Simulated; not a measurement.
# F6ZrMn, revPBE with spin-orbit coupling: a self-consistent calculation at fixed positions

Program: an electronic-structure code (development build), plane waves with its own PAW datasets. The cell is a known structure type with other elements put in, at an estimated volume. It was generated, and needn't be a real material.

## Input

Lengths are in Å, energies in eV and positions fractional. Keys for the starting density, mixing and convergence are left out.

```yaml
crystal:
  lattice:
    - [0.0, 4.11246842, 4.11246842]
    - [4.11246842, 0.0, 4.11246842]
    - [4.11246842, 4.11246842, 0.0]
  atoms:
    - { symbol: F, position: [0.24575, 0.75425, 0.24575] }
    - { symbol: F, position: [0.24575, 0.75425, 0.75425] }
    - { symbol: F, position: [0.75425, 0.24575, 0.75425] }
    - { symbol: F, position: [0.75425, 0.24575, 0.24575] }
    - { symbol: F, position: [0.24575, 0.24575, 0.75425] }
    - { symbol: F, position: [0.75425, 0.75425, 0.24575] }
    - { symbol: Zr, position: [0.0, 0.0, 0.0] }
    - { symbol: Mn, position: [0.5, 0.5, 0.5], spin: 4.5, spin_axis: [0.0, 0.70711, 0.70711] }
kpoints:
  mp_grid: { grid: [4, 4, 4], shift: [0.0, 0.0, 0.0] }
magnetization:
  noncollinear: true
  spin_orbit: true
scf:
  occupations: { method: fermi_dirac, width: 0.0112 }
hamiltonian:
  pseudopotentials: { kind: paw_fr }
  xc: revpbe
basis:
  ecutwfc: 420
```

## Result

- Free energy: -12960.6805 eV per cell, -1620.0851 eV per atom (its zero depends on the PAW datasets)
- Energy extrapolated to zero smearing: -12960.6805 eV per cell
- Valence electrons: 69
- k-points at the start of the run: 18
- Spin: spinor wavefunctions
- Total spin moment of the cell: about (0.0, 3.5, 3.5) μB

Electrons near each atom are the smooth valence density's integral over a sphere (radii in Å: F 0.96, Zr 1.40, Mn 1.40). The spheres may overlap, only waves up to 11 Å⁻¹ are summed, and the values aren't ionic charges. The spin moments are the program's own, under a smooth weight round each atom that overlaps its neighbours', so an atom can show some of a neighbour's spin and they needn't add up to the total.

| Atom | Electrons | Spin moment (x, y, z), μB |
|---|---|---|
| F 1 | 6.76 | 0.00, 0.11, 0.11 |
| F 2 | 6.76 | 0.00, 0.11, 0.11 |
| F 3 | 6.76 | 0.00, 0.11, 0.11 |
| F 4 | 6.76 | 0.00, 0.11, 0.11 |
| F 5 | 6.76 | 0.00, 0.11, 0.11 |
| F 6 | 6.76 | 0.00, 0.11, 0.11 |
| Zr 7 | 10.41 | 0.00, 0.03, 0.03 |
| Mn 8 | 14.13 | 0.00, 3.04, 3.04 |

Long-wave Fourier components of the smooth valence density, as its integral over the cell times exp(-iG·r), in electrons:

| h k l | d, Å | Re | Im |
|---|---|---|---|
| 0 0 1 | 4.749 | -3.05 | 0.00 |
| 0 1 0 | 4.749 | -3.05 | 0.00 |
| 1 0 0 | 4.749 | -3.05 | 0.00 |
| 1 1 1 | 4.749 | -3.05 | 0.00 |
| 0 1 1 | 4.112 | 31.9 | 0.00 |
| 1 0 1 | 4.112 | 31.9 | 0.00 |
| 1 1 0 | 4.112 | 31.9 | 0.00 |
| 1 2 1 | 2.908 | 4.92 | 0.00 |
| 2 1 1 | 2.908 | 4.92 | 0.00 |
| 0 1 -1 | 2.908 | 4.92 | 0.00 |
| 1 0 -1 | 2.908 | 4.92 | 0.00 |
| 1 1 2 | 2.908 | 4.92 | 0.00 |
| 1 -1 0 | 2.908 | 4.92 | 0.00 |
| 1 1 -1 | 2.480 | -4.82 | 0.00 |

This state isn't known to be the ground state.
